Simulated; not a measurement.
# Al4C3, r2SCAN: a self-consistent calculation at fixed positions

Program: an electronic-structure code (development build), plane waves with its own PAW datasets. The cell is strained, with displaced atoms. It was generated, and needn't be a real material.

## Input

Lengths are in Å, energies in eV and positions fractional. Keys for the starting density, mixing and convergence are left out.

```yaml
crystal:
  lattice:
    - [-0.053059, -1.863604, 2.939523]
    - [0.650676, -1.526474, -2.836151]
    - [8.463234, 0.12748, -0.082246]
  atoms:
    - { symbol: Al, position: [0.295772, 0.599769, 0.117227] }
    - { symbol: C, position: [0.244295, 0.454428, 0.342099] }
    - { symbol: Al, position: [0.873805, 0.747517, 0.388358] }
    - { symbol: Al, position: [0.694506, 0.400777, 0.885194] }
    - { symbol: C, position: [0.775407, 0.549225, 0.652055] }
    - { symbol: C, position: [0.010551, 0.002502, 0.997976] }
    - { symbol: Al, position: [0.129531, 0.255556, 0.605484] }
kpoints:
  mp_grid: { grid: [6, 6, 2], shift: [0.0, 0.0, 0.5] }
magnetization:
  spin_polarized: false
scf:
  occupations: { method: fermi_dirac, width: 0.0517 }
  lower_state_search: "off"
hamiltonian:
  pseudopotentials: { kind: paw }
  xc: r2scan
basis:
  ecutwfc: 500
```

## Result

- Free energy: -2917.7464 eV per cell, -416.8209 eV per atom (its zero depends on the PAW datasets)
- Energy extrapolated to zero smearing: -2917.7463 eV per cell
- Valence electrons: 24
- k-points at the start of the run: 36
- Spin: not polarised

Electrons near each atom are the smooth valence density's integral over a sphere (radii in Å: Al 1.40, C 1.06). The spheres may overlap, only waves up to 11 Å⁻¹ are summed, and the values aren't ionic charges.

| Atom | Electrons |
|---|---|
| Al 1 | 2.71 |
| C 2 | 4.14 |
| Al 3 | 2.88 |
| Al 4 | 2.61 |
| C 5 | 4.10 |
| C 6 | 3.87 |
| Al 7 | 2.89 |

Long-wave Fourier components of the smooth valence density, as its integral over the cell times exp(-iG·r), in electrons:

| h k l | d, Å | Re | Im |
|---|---|---|---|
| 0 0 1 | 8.271 | -0.74 | -0.12 |
| 0 0 2 | 4.136 | 1.44 | -0.01 |
| 1 0 0 | 3.039 | 3.57 | -0.25 |
| 1 0 1 | 2.925 | -2.81 | 0.04 |
| 1 -1 0 | 2.878 | 3.71 | -0.18 |
| 0 1 1 | 2.852 | 4.14 | 0.02 |
| 1 -1 -1 | 2.848 | -2.86 | 0.13 |
| 0 1 0 | 2.812 | -2.86 | 0.02 |
| 1 0 -1 | 2.785 | 5.66 | -0.46 |
| 0 0 3 | 2.757 | 6.87 | 0.39 |
| 1 -1 1 | 2.604 | 4.86 | -0.20 |
| 0 1 2 | 2.593 | 4.57 | 0.06 |
| 1 0 2 | 2.542 | 5.22 | -0.18 |
| 1 -1 -2 | 2.539 | 4.95 | -0.49 |

This state isn't known to be the ground state.
